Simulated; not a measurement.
# Ge2Zn2P4, r2SCANh: a self-consistent calculation at fixed positions

Program: an electronic-structure code (development build), plane waves with its own PAW datasets. The cell matches entry 2310649 of the Crystallography Open Database, at 1.042 times its volume per atom.

## Input

Lengths are in Å, energies in eV and positions fractional. Keys for the starting density, mixing and convergence are left out.

```yaml
crystal:
  lattice:
    - [0.0, 5.535662, 0.0]
    - [5.535662, 0.0, 0.0]
    - [2.767831, 2.767831, -5.454554]
  atoms:
    - { symbol: Ge, position: [0.5, 0.5, 0.0] }
    - { symbol: Ge, position: [0.25, 0.75, 0.5] }
    - { symbol: Zn, position: [0.0, 0.0, 0.0] }
    - { symbol: Zn, position: [0.75, 0.25, 0.5] }
    - { symbol: P, position: [0.375, 0.389, 0.75] }
    - { symbol: P, position: [0.611, 0.125, 0.25] }
    - { symbol: P, position: [0.875, 0.861, 0.75] }
    - { symbol: P, position: [0.139, 0.625, 0.25] }
kpoints:
  mp_grid: { grid: [2, 2, 2], shift: [0, 0, 0] }
magnetization:
  spin_polarized: false
scf:
  occupations: { method: fermi_dirac, width: 0.0888 }
hamiltonian:
  pseudopotentials: { kind: paw }
  xc: r2scanh
basis:
  ecutwfc: 500
```

## Result

The hybrid ran on the mesh above. Its free energy and density were then corrected to a 4×4×4 mesh, by adding the change that an r2SCAN run showed between the two meshes.

- Free energy: -18293.7103 eV per cell, -2286.7138 eV per atom (its zero depends on the PAW datasets)
- Valence electrons: 72
- k-points at the start of the run: 4
- Spin: not polarised

Electrons near each atom are the smooth valence density's integral over a sphere (radii in Å: Ge 1.40, Zn 1.40, P 1.39). The spheres may overlap, only waves up to 11 Å⁻¹ are summed, and the values aren't ionic charges.

| Atom | Electrons |
|---|---|
| Ge 1 | 13.18 |
| Ge 2 | 13.18 |
| Zn 3 | 11.37 |
| Zn 4 | 11.37 |
| P 5 | 4.61 |
| P 6 | 4.61 |
| P 7 | 4.61 |
| P 8 | 4.61 |

Long-wave Fourier components of the smooth valence density, as its integral over the cell times exp(-iG·r), in electrons:

| h k l | d, Å | Re | Im |
|---|---|---|---|
| 0 1 0 | 4.936 | -1.94 | 1.94 |
| 0 1 1 | 4.936 | -1.94 | -1.94 |
| 1 0 0 | 4.936 | -1.94 | -1.94 |
| 1 0 1 | 4.936 | -1.94 | 1.94 |
| 1 1 0 | 3.180 | 37.3 | 8.10 |
| 1 1 2 | 3.180 | 37.3 | -8.10 |
| 1 -1 1 | 3.180 | 37.3 | 8.10 |
| 1 -1 -1 | 3.180 | 37.3 | -8.10 |
| 0 1 2 | 3.039 | -0.89 | 0.89 |
| 0 1 -1 | 3.039 | -0.89 | -0.89 |
| 1 0 2 | 3.039 | -0.89 | -0.89 |
| 1 0 -1 | 3.039 | -0.89 | 0.89 |
| 0 2 1 | 2.768 | 28.7 | 0.00 |
| 2 0 1 | 2.768 | 28.7 | 0.00 |

This state isn't known to be the ground state.
